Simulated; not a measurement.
# CuSnAg2Se4, LDA with spin-orbit coupling: a self-consistent calculation at fixed positions

Program: an electronic-structure code (development build), plane waves with its own PAW datasets. The cell is a known structure type with other elements put in, then strained and with its atoms displaced. It was generated, and needn't be a real material.

## Input

Lengths are in Å, energies in eV and positions fractional. Keys for the starting density, mixing and convergence are left out.

```yaml
crystal:
  lattice:
    - [-0.114885, 6.197911, 0.05347]
    - [6.198628, -0.114885, -0.048955]
    - [3.088609, 2.990466, -5.643411]
  atoms:
    - { symbol: Cu, position: [0.001942, 0.012612, 0.996112], spin: 1, spin_axis: [0.43536, 0.42152, -0.79547] }
    - { symbol: Sn, position: [0.481865, 0.520918, 0.009452] }
    - { symbol: Ag, position: [0.268856, 0.73591, 0.528621] }
    - { symbol: Ag, position: [0.747755, 0.238577, 0.514928] }
    - { symbol: Se, position: [0.373856, 0.401419, 0.744115] }
    - { symbol: Se, position: [0.616667, 0.088319, 0.290893] }
    - { symbol: Se, position: [0.882095, 0.901832, 0.726732] }
    - { symbol: Se, position: [0.082297, 0.595602, 0.267739] }
kpoints:
  mp_grid: { grid: [4, 4, 3], shift: [0.5, 0.5, 0.0] }
magnetization:
  noncollinear: true
  spin_orbit: true
scf:
  occupations: { method: fermi_dirac }
hamiltonian:
  pseudopotentials: { kind: paw_fr }
  xc: lda
basis:
  ecutwfc: 420
```

## Result

- Free energy: -48891.4544 eV per cell, -6111.4318 eV per atom (its zero depends on the PAW datasets)
- Energy extrapolated to zero smearing: -48891.3789 eV per cell
- Valence electrons: 135
- k-points at the start of the run: 48
- Spin: spinor wavefunctions, with every site's spin moment under 0.01 μB

Electrons near each atom are the smooth valence density's integral over a sphere (radii in Å: Cu 1.40, Sn 1.40, Ag 1.40, Se 1.40). The spheres may overlap, only waves up to 11 Å⁻¹ are summed, and the values aren't ionic charges.

| Atom | Electrons |
|---|---|
| Cu 1 | 18.18 |
| Sn 2 | 12.17 |
| Ag 3 | 18.23 |
| Ag 4 | 18.28 |
| Se 5 | 15.15 |
| Se 6 | 14.99 |
| Se 7 | 15.01 |
| Se 8 | 15.02 |

Long-wave Fourier components of the smooth valence density, as its integral over the cell times exp(-iG·r), in electrons:

| h k l | d, Å | Re | Im |
|---|---|---|---|
| 0 0 1 | 5.644 | -11.8 | 4.66 |
| 1 0 0 | 5.470 | 6.08 | 0.54 |
| 0 1 1 | 5.467 | 2.80 | 1.25 |
| 0 1 0 | 5.395 | 6.07 | 0.60 |
| 1 0 1 | 5.391 | 12.4 | -5.32 |
| 1 -1 0 | 4.463 | -4.11 | 12.9 |
| 1 1 1 | 4.302 | -4.34 | 8.57 |
| 1 -1 -1 | 3.542 | 56.8 | -43.9 |
| 1 -1 1 | 3.461 | 50.3 | 41.2 |
| 1 1 0 | 3.423 | 47.5 | 44.1 |
| 1 1 2 | 3.420 | 50.4 | -54.6 |
| 1 0 -1 | 3.241 | 5.09 | -2.75 |
| 0 1 2 | 3.239 | 12.8 | 1.21 |
| 0 1 -1 | 3.194 | 4.65 | -0.45 |

This state isn't known to be the ground state.
